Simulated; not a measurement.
# Sn2Pb2S8Li4, r2SCAN: a self-consistent calculation at fixed positions

Program: an electronic-structure code (development build), plane waves with its own PAW datasets. The cell is a known structure type with other elements put in, at an estimated volume. It was generated, and needn't be a real material.

## Input

Lengths are in Å, energies in eV and positions fractional. Keys for the starting density, mixing and convergence are left out.

```yaml
crystal:
  lattice:
    - [7.968369, 0.0, 0.0]
    - [0.0, 6.979672, 0.0]
    - [0.0, 0.0, 6.499096]
  atoms:
    - { symbol: Sn, position: [0.5, 0.16993, 0.80797] }
    - { symbol: Sn, position: [0.0, 0.83007, 0.30797] }
    - { symbol: Pb, position: [0.5, 0.84284, 0.30459] }
    - { symbol: Pb, position: [0.0, 0.15716, 0.80459] }
    - { symbol: S, position: [0.5, 0.18476, 0.1754] }
    - { symbol: S, position: [0.0, 0.81524, 0.6754] }
    - { symbol: S, position: [0.5, 0.84406, 0.6973] }
    - { symbol: S, position: [0.0, 0.15594, 0.1973] }
    - { symbol: S, position: [0.25928, 0.3368, 0.6806] }
    - { symbol: S, position: [0.24072, 0.6632, 0.1806] }
    - { symbol: S, position: [0.74072, 0.3368, 0.6806] }
    - { symbol: S, position: [0.75928, 0.6632, 0.1806] }
    - { symbol: Li, position: [0.2453, 0.3324, 0.304] }
    - { symbol: Li, position: [0.2547, 0.6676, 0.804] }
    - { symbol: Li, position: [0.7547, 0.3324, 0.304] }
    - { symbol: Li, position: [0.7453, 0.6676, 0.804] }
kpoints:
  mp_grid: { grid: [3, 3, 3], shift: [0.5, 0.5, 0.5] }
magnetization:
  spin_polarized: false
scf:
  occupations: { method: fermi_dirac, width: 0.0109 }
  lower_state_search: "off"
hamiltonian:
  pseudopotentials: { kind: paw }
  xc: r2scan
basis:
  ecutwfc: 500
```

## Result

- Free energy: -43997.9885 eV per cell, -2749.8743 eV per atom (its zero depends on the PAW datasets)
- Energy extrapolated to zero smearing: -43997.9885 eV per cell
- Valence electrons: 116
- k-points at the start of the run: 8
- Spin: not polarised

Electrons near each atom are the smooth valence density's integral over a sphere (radii in Å: Sn 1.40, Pb 1.40, S 1.32, Li 1.40). The spheres may overlap, only waves up to 11 Å⁻¹ are summed, and the values aren't ionic charges.

| Atom | Electrons |
|---|---|
| Sn 1 | 12.38 |
| Sn 2 | 12.38 |
| Pb 3 | 12.18 |
| Pb 4 | 12.18 |
| S 5 | 5.46 |
| S 6 | 5.46 |
| S 7 | 5.46 |
| S 8 | 5.46 |
| S 9 | 5.45 |
| S 10 | 5.45 |
| S 11 | 5.45 |
| S 12 | 5.45 |
| Li 13 | 2.85 |
| Li 14 | 2.85 |
| Li 15 | 2.85 |
| Li 16 | 2.85 |

Long-wave Fourier components of the smooth valence density, as its integral over the cell times exp(-iG·r), in electrons:

| h k l | d, Å | Re | Im |
|---|---|---|---|
| 0 1 0 | 6.980 | 19.1 | 0.00 |
| 1 1 0 | 5.250 | 0.00 | 2.80 |
| 1 -1 0 | 5.250 | 0.00 | -2.80 |
| 1 0 1 | 5.036 | -1.39 | -2.00 |
| 1 0 -1 | 5.036 | -1.39 | 2.00 |
| 0 1 1 | 4.756 | 26.1 | -9.61 |
| 0 1 -1 | 4.756 | -26.1 | -9.61 |
| 1 1 1 | 4.084 | -0.10 | 0.24 |
| 1 1 -1 | 4.084 | -0.10 | -0.24 |
| 1 -1 1 | 4.084 | -0.10 | 0.24 |
| 1 -1 -1 | 4.084 | -0.10 | -0.24 |
| 2 0 0 | 3.984 | 30.0 | 0.00 |
| 0 2 0 | 3.490 | -33.9 | 0.00 |
| 2 1 0 | 3.460 | 35.2 | 0.00 |

This state isn't known to be the ground state.
